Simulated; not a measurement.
# Pt4Ba2Hg8, PBE: a self-consistent calculation at fixed positions

Program: an electronic-structure code (development build), plane waves with its own PAW datasets. The cell is a known structure type with other elements put in, then strained and with its atoms displaced. It was generated, and needn't be a real material.

## Input

Lengths are in Å, energies in eV and positions fractional. Keys for the starting density, mixing and convergence are left out.

```yaml
crystal:
  lattice:
    - [8.332597, -0.047646, -0.091346]
    - [-0.047646, 8.455427, 0.092044]
    - [-0.048689, 0.049061, 4.543388]
  atoms:
    - { symbol: Pt, position: [0.280136, 0.295598, 0.025982] }
    - { symbol: Pt, position: [0.24022, 0.752225, 0.478286] }
    - { symbol: Pt, position: [0.713541, 0.707793, 0.939853] }
    - { symbol: Pt, position: [0.773639, 0.238811, 0.544306] }
    - { symbol: Ba, position: [0.01152, 0.973419, 0.060225] }
    - { symbol: Ba, position: [0.487605, 0.484137, 0.51216] }
    - { symbol: Hg, position: [0.85253, 0.417795, 0.986594] }
    - { symbol: Hg, position: [0.08238, 0.34688, 0.479418] }
    - { symbol: Hg, position: [0.151797, 0.613442, 0.016942] }
    - { symbol: Hg, position: [0.923456, 0.647396, 0.496421] }
    - { symbol: Hg, position: [0.35083, 0.092643, 0.518993] }
    - { symbol: Hg, position: [0.602771, 0.145349, 0.012515] }
    - { symbol: Hg, position: [0.647163, 0.870643, 0.505179] }
    - { symbol: Hg, position: [0.440692, 0.837344, 0.029698] }
kpoints:
  mp_grid: { grid: [2, 2, 4], shift: [0.5, 0.5, 0.5] }
magnetization:
  spin_polarized: false
scf:
  occupations: { method: fermi_dirac, width: 0.0953 }
  lower_state_search: "off"
hamiltonian:
  pseudopotentials: { kind: paw }
  xc: pbe
basis:
  ecutwfc: 420
```

## Result

- Free energy: -172501.1332 eV per cell, -12321.5095 eV per atom (its zero depends on the PAW datasets)
- Energy extrapolated to zero smearing: -172501.0674 eV per cell
- Valence electrons: 252
- k-points at the start of the run: 8
- Spin: not polarised

Electrons near each atom are the smooth valence density's integral over a sphere (radii in Å: Pt 1.40, Ba 1.40, Hg 1.40). The spheres may overlap, only waves up to 11 Å⁻¹ are summed, and the values aren't ionic charges.

| Atom | Electrons |
|---|---|
| Pt 1 | 16.91 |
| Pt 2 | 17.04 |
| Pt 3 | 17.14 |
| Pt 4 | 16.96 |
| Ba 5 | 7.35 |
| Ba 6 | 7.41 |
| Hg 7 | 18.70 |
| Hg 8 | 18.67 |
| Hg 9 | 18.76 |
| Hg 10 | 18.68 |
| Hg 11 | 18.58 |
| Hg 12 | 18.63 |
| Hg 13 | 18.76 |
| Hg 14 | 18.74 |

Long-wave Fourier components of the smooth valence density, as its integral over the cell times exp(-iG·r), in electrons:

| h k l | d, Å | Re | Im |
|---|---|---|---|
| 0 1 0 | 8.454 | -10.6 | 7.71 |
| 1 0 0 | 8.331 | -3.32 | 1.83 |
| 1 -1 0 | 5.967 | -51.8 | 4.40 |
| 1 1 0 | 5.901 | -51.3 | -2.53 |
| 0 0 1 | 4.542 | -1.19 | -1.37 |
| 0 2 0 | 4.227 | -45.9 | -0.48 |
| 2 0 0 | 4.165 | -27.4 | -3.43 |
| 0 1 1 | 4.037 | -9.51 | -0.81 |
| 1 0 -1 | 4.024 | 0.44 | 6.20 |
| 0 1 -1 | 3.966 | -12.4 | 2.50 |
| 1 0 1 | 3.952 | -29.5 | 1.06 |
| 1 -2 0 | 3.786 | 7.67 | 1.60 |
| 2 -1 0 | 3.753 | -5.26 | -9.27 |
| 1 2 0 | 3.753 | 3.46 | -3.32 |

This state isn't known to be the ground state.
